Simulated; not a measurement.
# La2V2Ge6, PBE: a self-consistent calculation at fixed positions

Program: an electronic-structure code (development build), plane waves with its own PAW datasets. The cell is a known structure type with other elements put in, at an estimated volume. It was generated, and needn't be a real material.

## Input

Lengths are in Å, energies in eV and positions fractional. Keys for the starting density, mixing and convergence are left out.

```yaml
crystal:
  lattice:
    - [3.074545, 5.325264, 0.0]
    - [-3.074545, 5.325264, 0.0]
    - [0.0, 0.0, 5.718284]
  atoms:
    - { symbol: La, position: [0.3333, 0.3334, 0.75] }
    - { symbol: La, position: [0.6666, 0.6667, 0.25] }
    - { symbol: V, position: [0.0, 0.0, 0.0] }
    - { symbol: V, position: [0.0, 0.0, 0.5] }
    - { symbol: Ge, position: [0.19335, 0.19335, 0.25] }
    - { symbol: Ge, position: [0.80665, 0.3867, 0.75] }
    - { symbol: Ge, position: [0.6133, 0.19335, 0.25] }
    - { symbol: Ge, position: [0.80665, 0.80665, 0.75] }
    - { symbol: Ge, position: [0.19335, 0.6133, 0.25] }
    - { symbol: Ge, position: [0.3867, 0.80665, 0.75] }
kpoints:
  mp_grid: { grid: [4, 4, 3], shift: [0.0, 0.0, 0.5] }
magnetization:
  spin_polarized: false
scf:
  occupations: { method: cold, width: 0.0874 }
  lower_state_search: "off"
hamiltonian:
  pseudopotentials: { kind: paw }
  xc: pbe
basis:
  ecutwfc: 420
```

## Result

- Free energy: -44100.3676 eV per cell, -4410.0368 eV per atom (its zero depends on the PAW datasets)
- Energy extrapolated to zero smearing: -44100.3687 eV per cell
- Valence electrons: 132
- k-points at the start of the run: 14
- Spin: not polarised

Electrons near each atom are the smooth valence density's integral over a sphere (radii in Å: La 1.40, V 1.40, Ge 1.40). The spheres may overlap, only waves up to 11 Å⁻¹ are summed, and the values aren't ionic charges.

| Atom | Electrons |
|---|---|
| La 1 | 8.34 |
| La 2 | 8.34 |
| V 3 | 12.45 |
| V 4 | 12.45 |
| Ge 5 | 13.20 |
| Ge 6 | 13.20 |
| Ge 7 | 13.20 |
| Ge 8 | 13.20 |
| Ge 9 | 13.20 |
| Ge 10 | 13.20 |

Long-wave Fourier components of the smooth valence density, as its integral over the cell times exp(-iG·r), in electrons:

| h k l | d, Å | Re | Im |
|---|---|---|---|
| 0 1 0 | 5.325 | 13.1 | 0.00 |
| 1 0 0 | 5.325 | 13.1 | 0.00 |
| 1 1 0 | 5.325 | 13.1 | 0.00 |
| 0 1 1 | 3.897 | -16.9 | 0.00 |
| 0 1 -1 | 3.897 | 16.9 | 0.00 |
| 1 0 1 | 3.897 | -16.9 | 0.00 |
| 1 0 -1 | 3.897 | 16.9 | 0.00 |
| 1 1 1 | 3.897 | 16.8 | 0.00 |
| 1 1 -1 | 3.897 | -16.8 | 0.00 |
| 1 -1 0 | 3.075 | 10.4 | 0.01 |
| 1 2 0 | 3.075 | 10.4 | 0.00 |
| 2 1 0 | 3.075 | 10.4 | 0.00 |
| 0 0 2 | 2.859 | -47.5 | 0.00 |
| 0 2 0 | 2.663 | -12.5 | 0.00 |

This state isn't known to be the ground state.
